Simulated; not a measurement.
# O2S2La2Cu2, r2SCAN: a self-consistent calculation at fixed positions

Program: an electronic-structure code (development build), plane waves with its own PAW datasets. The cell is strained, with displaced atoms. It was generated, and needn't be a real material.

## Input

Lengths are in Å, energies in eV and positions fractional. Keys for the starting density, mixing and convergence are left out.

```yaml
crystal:
  lattice:
    - [3.870375, -0.003254, -0.068761]
    - [-0.003254, 3.862169, -0.069657]
    - [-0.146554, -0.148463, 8.47115]
  atoms:
    - { symbol: O, position: [0.303419, 0.751613, 0.014532] }
    - { symbol: O, position: [0.700493, 0.209182, 0.991045] }
    - { symbol: S, position: [0.222628, 0.222655, 0.63983] }
    - { symbol: S, position: [0.788725, 0.785859, 0.319445] }
    - { symbol: La, position: [0.243344, 0.288534, 0.14858] }
    - { symbol: La, position: [0.797569, 0.746977, 0.862276] }
    - { symbol: Cu, position: [0.270289, 0.67831, 0.510074] }
    - { symbol: Cu, position: [0.755711, 0.302855, 0.47471] }
kpoints:
  mp_grid: { grid: [5, 5, 2], shift: [0.5, 0.5, 0.0] }
magnetization:
  spin_polarized: true
scf:
  occupations: { method: fermi_dirac }
hamiltonian:
  pseudopotentials: { kind: paw }
  xc: r2scan
basis:
  ecutwfc: 500
```

## Result

- Free energy: -28751.7964 eV per cell, -3593.9746 eV per atom (its zero depends on the PAW datasets)
- Energy extrapolated to zero smearing: -28751.7964 eV per cell
- Valence electrons: 84
- k-points at the start of the run: 26
- Spin: collinear, with every site's spin moment under 0.01 μB

Electrons near each atom are the smooth valence density's integral over a sphere (radii in Å: O 0.95, S 1.32, La 1.40, Cu 1.40). The spheres may overlap, only waves up to 11 Å⁻¹ are summed, and the values aren't ionic charges.

| Atom | Electrons |
|---|---|
| O 1 | 5.84 |
| O 2 | 5.84 |
| S 3 | 5.62 |
| S 4 | 5.53 |
| La 5 | 8.41 |
| La 6 | 8.45 |
| Cu 7 | 18.94 |
| Cu 8 | 18.88 |

Long-wave Fourier components of the smooth valence density, as the integral over the cell of the density times exp(-iG·r), in electrons:

| h k l | d, Å | Re | Im |
|---|---|---|---|
| 0 0 1 | 8.463 | -18.6 | -3.11 |
| 0 0 2 | 4.232 | 36.2 | 1.98 |
| 1 0 0 | 3.869 | -1.27 | -0.14 |
| 0 1 0 | 3.860 | -10.9 | -0.44 |
| 1 0 -1 | 3.566 | -1.70 | 0.42 |
| 0 1 -1 | 3.560 | 16.6 | 0.69 |
| 1 0 1 | 3.473 | -0.91 | 1.45 |
| 0 1 1 | 3.466 | 6.83 | 2.86 |
| 1 0 -2 | 2.906 | 14.3 | -2.48 |
| 0 1 -2 | 2.904 | -5.27 | -0.86 |
| 0 0 3 | 2.821 | -20.1 | -1.80 |
| 1 0 2 | 2.807 | -23.0 | 0.51 |
| 0 1 2 | 2.803 | -13.3 | -0.36 |
| 1 -1 0 | 2.736 | -22.4 | 4.55 |

This state isn't known to be the ground state.
